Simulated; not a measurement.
# Cl6Y2, Hartree-Fock: a self-consistent calculation at fixed positions

Program: an electronic-structure code (development build), plane waves with its own PAW datasets. The cell is a known structure type with other elements put in, then strained and with its atoms displaced. It was generated, and needn't be a real material.

## Input

Lengths are in Å, energies in eV and positions fractional. Keys for the starting density, mixing and convergence are left out.

```yaml
crystal:
  lattice:
    - [6.617685, -0.013398, 0.021161]
    - [-3.320445, 5.739377, -0.041947]
    - [-3.293037, 1.883919, 6.18485]
  atoms:
    - { symbol: Cl, position: [0.083662, 0.582105, 0.277299] }
    - { symbol: Cl, position: [0.445551, 0.242739, 0.294909] }
    - { symbol: Cl, position: [0.812058, 0.963956, 0.253285] }
    - { symbol: Cl, position: [0.946334, 0.395471, 0.76515] }
    - { symbol: Cl, position: [0.591355, 0.763907, 0.733554] }
    - { symbol: Cl, position: [0.231232, 0.055869, 0.753316] }
    - { symbol: "Y", position: [0.147231, 0.849767, 0.492035] }
    - { symbol: "Y", position: [0.827142, 0.143704, 0.524882] }
kpoints:
  mp_grid: { grid: [2, 2, 2], shift: [0, 0, 0] }
magnetization:
  spin_polarized: false
scf:
  occupations: { method: fermi_dirac }
hamiltonian:
  pseudopotentials: { kind: paw }
  xc: hf
basis:
  ecutwfc: 420
```

## Result

The hybrid ran on the mesh above. Its free energy and density were then corrected to a 4×4×3 mesh, by adding the change that a PBE run showed between the two meshes.

- Free energy: -14020.1965 eV per cell, -1752.5246 eV per atom (its zero depends on the PAW datasets)
- Valence electrons: 64
- k-points at the start of the run: 8
- Spin: not polarised

Electrons near each atom are the smooth valence density's integral over a sphere (radii in Å: Cl 1.28, Y 1.40). The spheres may overlap, only waves up to 11 Å⁻¹ are summed, and the values aren't ionic charges.

| Atom | Electrons |
|---|---|
| Cl 1 | 6.32 |
| Cl 2 | 6.36 |
| Cl 3 | 6.40 |
| Cl 4 | 6.33 |
| Cl 5 | 6.36 |
| Cl 6 | 6.35 |
| Y 7 | 8.77 |
| Y 8 | 8.77 |

Long-wave Fourier components of the smooth valence density, as its integral over the cell times exp(-iG·r), in electrons:

| h k l | d, Å | Re | Im |
|---|---|---|---|
| 0 0 1 | 6.205 | -19.8 | 1.21 |
| 0 1 0 | 5.495 | 11.9 | -1.19 |
| 1 -1 -1 | 5.470 | 9.13 | 1.16 |
| 1 0 0 | 5.469 | 11.7 | 0.48 |
| 1 -1 0 | 4.911 | -6.22 | 0.63 |
| 1 0 -1 | 4.874 | -6.31 | 0.32 |
| 0 1 1 | 4.857 | -9.11 | 0.87 |
| 0 1 -1 | 3.633 | -7.04 | -0.85 |
| 1 0 1 | 3.611 | -5.40 | -0.20 |
| 1 -1 -2 | 3.596 | -8.62 | -0.58 |
| 1 -2 -1 | 3.315 | -3.96 | 1.56 |
| 2 -1 -1 | 3.309 | -0.47 | 4.04 |
| 1 1 0 | 3.304 | 2.79 | 1.86 |
| 1 -1 1 | 3.140 | 0.99 | 0.96 |

This state isn't known to be the ground state.
